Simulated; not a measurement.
# RbF3Mo, B3LYP: a self-consistent calculation at fixed positions

Program: an electronic-structure code (development build), plane waves with its own PAW datasets. The cell is a known structure type with other elements put in, at an estimated volume. It was generated, and needn't be a real material.

## Input

Lengths are in Å, energies in eV and positions fractional. Keys for the starting density, mixing and convergence are left out.

```yaml
crystal:
  lattice:
    - [4.164064, 0.0, 0.0]
    - [0.0, 4.164064, 0.0]
    - [0.0, 0.0, 4.164064]
  atoms:
    - { symbol: Rb, position: [0.0, 0.0, 0.0], spin: 0.0 }
    - { symbol: F, position: [0.5, 0.5, 0.0], spin: 0.0 }
    - { symbol: F, position: [0.0, 0.5, 0.5], spin: 0.0 }
    - { symbol: F, position: [0.5, 0.0, 0.5], spin: 0.0 }
    - { symbol: Mo, position: [0.5, 0.5, 0.5], spin: 2.0 }
kpoints:
  mp_grid: { grid: [4, 4, 4], shift: [0, 0, 0] }
magnetization:
  spin_polarized: true
scf:
  occupations: { method: fermi_dirac, width: 0.0137 }
hamiltonian:
  pseudopotentials: { kind: paw }
  xc: b3lyp
basis:
  ecutwfc: 420
```

## Result

- Free energy: -10680.7290 eV per cell, -2136.1458 eV per atom (its zero depends on the PAW datasets)
- Energy extrapolated to zero smearing: -10680.7290 eV per cell
- Valence electrons: 44
- k-points at the start of the run: 10
- Spin: collinear
- Total spin moment of the cell: about 2.0 μB

Electrons near each atom are the smooth valence density's integral over a sphere (radii in Å: Rb 1.40, F 0.96, Mo 1.40). The spheres may overlap, only waves up to 11 Å⁻¹ are summed, and the values aren't ionic charges. The spin moments are the program's own, from other spheres that don't overlap.

| Atom | Electrons | Spin moment, μB |
|---|---|---|
| Rb 1 | 7.50 | 0.00 |
| F 2 | 6.81 | 0.05 |
| F 3 | 6.81 | 0.05 |
| F 4 | 6.81 | 0.05 |
| Mo 5 | 12.90 | 1.12 |

Long-wave Fourier components of the smooth valence density, as its integral over the cell times exp(-iG·r), in electrons:

| h k l | d, Å | Re | Im |
|---|---|---|---|
| 0 0 1 | 4.164 | -10.5 | 0.00 |
| 0 1 0 | 4.164 | -10.5 | 0.00 |
| 1 0 0 | 4.164 | -10.5 | 0.00 |
| 0 1 1 | 2.944 | 6.17 | 0.00 |
| 0 1 -1 | 2.944 | 6.35 | 0.00 |
| 1 0 1 | 2.944 | 6.17 | 0.00 |
| 1 0 -1 | 2.944 | 6.35 | 0.00 |
| 1 1 0 | 2.944 | 6.17 | 0.00 |
| 1 -1 0 | 2.944 | 6.35 | 0.00 |
| 1 1 1 | 2.404 | 11.3 | 0.00 |
| 1 1 -1 | 2.404 | 11.2 | 0.00 |
| 1 -1 1 | 2.404 | 11.2 | 0.00 |
| 1 -1 -1 | 2.404 | 11.2 | 0.00 |
| 0 0 2 | 2.082 | 19.4 | 0.00 |

This state isn't known to be the ground state.
